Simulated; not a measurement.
# Ru2, r2SCAN: a self-consistent calculation at fixed positions

Program: an electronic-structure code (development build), plane waves with its own PAW datasets. The system is an isolated atom, molecule or cluster in a periodic box.

## Input

Lengths are in Å, energies in eV and positions fractional. Keys for the starting density, mixing and convergence are left out.

```yaml
crystal:
  lattice:
    - [11.319289, 0.0, 0.0]
    - [0.0, 11.927363, 0.0]
    - [0.0, 0.0, 13.682584]
  atoms:
    - { symbol: Ru, position: [0.355351, 0.726611, 0.22425] }
    - { symbol: Ru, position: [0.088314, 0.879586, 0.35731] }
kpoints:
  mp_grid: { grid: [1, 1, 1], shift: [0.0, 0.0, 0.0] }
magnetization:
  spin_polarized: false
scf:
  occupations: { method: fermi_dirac }
  lower_state_search: "off"
hamiltonian:
  pseudopotentials: { kind: paw }
  xc: r2scan
basis:
  ecutwfc: 500
```

## Result

- Free energy: -11764.2717 eV per cell, -5882.1358 eV per atom (its zero depends on the PAW datasets)
- Energy extrapolated to zero smearing: -11763.8734 eV per cell
- Valence electrons: 32
- k-points at the start of the run: 1
- Spin: not polarised

Electrons near each atom are the smooth valence density's integral over a sphere (radii in Å: Ru 1.40). The spheres may overlap, only waves up to 11 Å⁻¹ are summed, and the values aren't ionic charges.

| Atom | Electrons |
|---|---|
| Ru 1 | 14.55 |
| Ru 2 | 14.55 |

Long-wave Fourier components of the smooth valence density, as its integral over the cell times exp(-iG·r), in electrons:

| h k l | d, Å | Re | Im |
|---|---|---|---|
| 0 0 1 | 13.683 | -7.21 | -27.5 |
| 0 1 0 | 11.927 | 8.97 | 25.9 |
| 1 0 0 | 11.319 | 3.62 | -20.3 |
| 0 1 1 | 8.991 | 15.6 | -10.4 |
| 0 1 -1 | 8.991 | -29.9 | 2.32 |
| 1 0 1 | 8.722 | -27.2 | 2.16 |
| 1 0 -1 | 8.722 | 8.50 | 3.93 |
| 1 1 0 | 8.210 | 27.5 | -4.34 |
| 1 -1 0 | 8.210 | -6.56 | -3.67 |
| 1 1 1 | 7.040 | -11.6 | -26.4 |
| 1 1 -1 | 7.040 | -2.05 | 20.6 |
| 1 -1 1 | 7.040 | -4.53 | 17.4 |
| 1 -1 -1 | 7.040 | -3.15 | 3.27 |
| 0 0 2 | 6.841 | -16.8 | 9.47 |

This state isn't known to be the ground state.
